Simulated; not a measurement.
# Cu3S3, a composed functional: a self-consistent calculation at fixed positions

Program: an electronic-structure code (development build), plane waves with its own PAW datasets. The cell is a known structure type with other elements put in, at an estimated volume. It was generated, and needn't be a real material.

## Input

Lengths are in Å, energies in eV and positions fractional. Keys for the starting density, mixing and convergence are left out.

```yaml
crystal:
  lattice:
    - [4.91865454, 2.83978571, 1.0729081]
    - [-4.91865454, 2.83978571, 1.0729081]
    - [0.0, -5.67957043, 1.0729081]
  atoms:
    - { symbol: Cu, position: [0.38771, 0.65096, 0.38771], spin: 1.0 }
    - { symbol: Cu, position: [0.38771, 0.38771, 0.65096], spin: -1.0 }
    - { symbol: Cu, position: [0.65096, 0.38771, 0.38771], spin: 1.0 }
    - { symbol: S, position: [0.11224, 0.77552, 0.11224] }
    - { symbol: S, position: [0.11224, 0.11224, 0.77552] }
    - { symbol: S, position: [0.77552, 0.11224, 0.11224] }
kpoints:
  mp_grid: { grid: [6, 6, 6], shift: [0, 0, 0] }
magnetization:
  spin_polarized: true
scf:
  occupations: { method: fermi_dirac }
hamiltonian:
  pseudopotentials: { kind: paw }
  xc:
    exchange: pbe
    correlation: pbe
    exx: { coeff: 0.298, omega: 0.246 }
basis:
  ecutwfc: 420
```

## Result

- Free energy: -22579.8780 eV per cell, -3763.3130 eV per atom (its zero depends on the PAW datasets)
- Energy extrapolated to zero smearing: -22579.8522 eV per cell
- Valence electrons: 75
- k-points at the start of the run: 68
- Spin: collinear
- Total spin moment of the cell: about 2.1 μB

Electrons near each atom are the smooth valence density's integral over a sphere (radii in Å: Cu 1.40, S 1.32). The spheres may overlap, only waves up to 11 Å⁻¹ are summed, and the values aren't ionic charges. The spin moments are the program's own, from other spheres that don't overlap.

| Atom | Electrons | Spin moment, μB |
|---|---|---|
| Cu 1 | 18.85 | 0.35 |
| Cu 2 | 18.85 | 0.35 |
| Cu 3 | 18.85 | 0.35 |
| S 4 | 5.43 | 0.27 |
| S 5 | 5.43 | 0.27 |
| S 6 | 5.43 | 0.27 |

Long-wave Fourier components of the smooth valence density, as the integral over the cell of the density times exp(-iG·r), in electrons:

| h k l | d, Å | Re | Im |
|---|---|---|---|
| 1 -1 0 | 4.919 | 14.0 | 0.00 |
| 0 1 -1 | 4.919 | 14.0 | 0.00 |
| 1 0 -1 | 4.919 | 14.0 | 0.00 |
| 0 1 0 | 3.011 | -26.2 | -7.92 |
| 1 0 0 | 3.011 | -26.2 | -7.92 |
| 0 0 1 | 3.011 | -26.2 | -7.92 |
| 1 -2 1 | 2.840 | -19.8 | -24.5 |
| 2 -1 -1 | 2.840 | -19.8 | 24.5 |
| 1 1 -2 | 2.840 | -19.8 | -24.5 |
| 1 1 -1 | 2.568 | -7.39 | 15.5 |
| 1 -1 1 | 2.568 | -7.39 | 15.5 |
| 1 -1 -1 | 2.568 | -7.39 | -15.5 |
| 2 -2 0 | 2.459 | -12.7 | 0.00 |
| 0 2 -2 | 2.459 | -12.7 | 0.00 |

This state isn't known to be the ground state.
